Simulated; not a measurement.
# Ho2Ni2Ga4, PBEsol +U: a self-consistent calculation at fixed positions

Program: an electronic-structure code (development build), plane waves with its own PAW datasets. The cell is a known structure type with other elements put in, at an estimated volume. It was generated, and needn't be a real material.

## Input

Lengths are in Å, energies in eV and positions fractional. Keys for the starting density, mixing and convergence are left out.

```yaml
crystal:
  lattice:
    - [4.002525, 0.0, 0.0]
    - [2.001262, -5.111362, 0.0]
    - [0.0, 0.0, -6.864402]
  atoms:
    - { symbol: Ho, position: [0.4421, 0.1158, 0.25] }
    - { symbol: Ho, position: [0.5579, 0.8842, 0.75] }
    - { symbol: Ni, position: [0.2814, 0.4372, 0.75] }
    - { symbol: Ni, position: [0.7186, 0.5628, 0.25] }
    - { symbol: Ga, position: [0.1608, 0.6784, 0.4432] }
    - { symbol: Ga, position: [0.8392, 0.3216, 0.9432] }
    - { symbol: Ga, position: [0.8392, 0.3216, 0.5568] }
    - { symbol: Ga, position: [0.1608, 0.6784, 0.0568] }
kpoints:
  mp_grid: { grid: [5, 4, 3], shift: [0.0, 0.0, 0.5] }
magnetization:
  spin_polarized: false
scf:
  occupations: { method: cold, width: 0.0928 }
hamiltonian:
  pseudopotentials: { kind: paw }
  xc: pbesol
  hubbard:
    projectors: all-electron-ortho-atomic
    sites: [{ species: Ni, l: d, u_eff: 2.54 }]
basis:
  ecutwfc: 420
```

## Result

- Free energy: -48995.8425 eV per cell, -6124.4803 eV per atom (its zero depends on the PAW datasets)
- Energy extrapolated to zero smearing: -48995.8382 eV per cell
- Valence electrons: 130
- k-points at the start of the run: 22
- Spin: not polarised

Electrons near each atom are the smooth valence density's integral over a sphere (radii in Å: Ho 1.40, Ni 1.38, Ga 1.40). The spheres may overlap, only waves up to 11 Å⁻¹ are summed, and the values aren't ionic charges.

| Atom | Electrons |
|---|---|
| Ho 1 | 19.00 |
| Ho 2 | 19.00 |
| Ni 3 | 17.99 |
| Ni 4 | 17.99 |
| Ga 5 | 12.23 |
| Ga 6 | 12.23 |
| Ga 7 | 12.23 |
| Ga 8 | 12.23 |

Eigenvalues of the Hubbard occupation matrices (for one spin):

- Ni 3 3d: 0.87 0.88 0.90 0.91 0.92
- Ni 4 3d: 0.87 0.88 0.90 0.91 0.92

Long-wave Fourier components of the smooth valence density, as its integral over the cell times exp(-iG·r), in electrons:

| h k l | d, Å | Re | Im |
|---|---|---|---|
| 0 1 0 | 5.111 | -23.4 | 0.00 |
| 0 1 1 | 4.100 | 3.52 | 0.00 |
| 0 1 -1 | 4.100 | -3.52 | 0.00 |
| 1 0 0 | 3.727 | -13.2 | 0.00 |
| 1 1 0 | 3.727 | -13.2 | 0.00 |
| 0 0 2 | 3.432 | -29.2 | 0.00 |
| 1 0 1 | 3.275 | 6.49 | 0.00 |
| 1 0 -1 | 3.275 | -6.49 | 0.00 |
| 1 1 1 | 3.275 | -6.49 | 0.00 |
| 1 1 -1 | 3.275 | 6.49 | 0.00 |
| 0 1 2 | 2.849 | -6.52 | 0.00 |
| 0 1 -2 | 2.849 | -6.52 | 0.00 |
| 1 -1 0 | 2.595 | -30.2 | 0.00 |
| 1 2 0 | 2.595 | -30.2 | 0.00 |

This state isn't known to be the ground state.
